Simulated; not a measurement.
# SeHo, PBE: a self-consistent calculation at fixed positions

Program: an electronic-structure code (development build), plane waves with its own PAW datasets. The cell is a known structure type with other elements put in, then strained and with its atoms displaced. It was generated, and needn't be a real material.

## Input

Lengths are in Å, energies in eV and positions fractional. Keys for the starting density, mixing and convergence are left out.

```yaml
crystal:
  lattice:
    - [-0.02568, 2.931187, 2.958925]
    - [2.958324, 0.00899, 2.924254]
    - [2.95739, 2.895582, 0.009924]
  atoms:
    - { symbol: Se, position: [0.008551, 0.978815, 0.004946] }
    - { symbol: Ho, position: [0.511503, 0.513796, 0.492601] }
kpoints:
  mp_grid: { grid: [5, 5, 5], shift: [0.0, 0.0, 0.5] }
magnetization:
  spin_polarized: false
scf:
  occupations: { method: fermi_dirac }
  lower_state_search: "off"
hamiltonian:
  pseudopotentials: { kind: paw }
  xc: pbe
basis:
  ecutwfc: 420
```

## Result

- Free energy: -16790.0918 eV per cell, -8395.0459 eV per atom (its zero depends on the PAW datasets)
- Energy extrapolated to zero smearing: -16789.7499 eV per cell
- Valence electrons: 37
- k-points at the start of the run: 63
- Spin: not polarised

Electrons near each atom are the smooth valence density's integral over a sphere (radii in Å: Se 1.40, Ho 1.40). The spheres may overlap, only waves up to 11 Å⁻¹ are summed, and the values aren't ionic charges.

| Atom | Electrons |
|---|---|
| Se 1 | 15.19 |
| Ho 2 | 18.97 |

Long-wave Fourier components of the smooth valence density, as its integral over the cell times exp(-iG·r), in electrons:

| h k l | d, Å | Re | Im |
|---|---|---|---|
| 1 0 0 | 3.430 | -2.90 | 0.43 |
| 1 1 1 | 3.391 | -2.83 | 2.23 |
| 0 1 0 | 3.376 | -2.96 | 2.84 |
| 0 0 1 | 3.375 | -2.89 | -1.05 |
| 0 1 1 | 2.970 | 24.3 | 0.56 |
| 1 1 0 | 2.936 | 24.0 | -1.27 |
| 1 0 1 | 2.909 | 24.0 | -1.25 |
| 1 0 -1 | 2.097 | 18.1 | -1.37 |
| 1 -1 0 | 2.088 | 17.9 | -1.36 |
| 2 1 1 | 2.082 | 17.8 | -1.86 |
| 1 2 1 | 2.080 | 17.7 | -0.50 |
| 1 1 2 | 2.069 | 17.8 | -0.51 |
| 0 1 -1 | 2.051 | 17.5 | 0.01 |
| 1 -1 -1 | 1.797 | -1.43 | -0.80 |

This state isn't known to be the ground state.
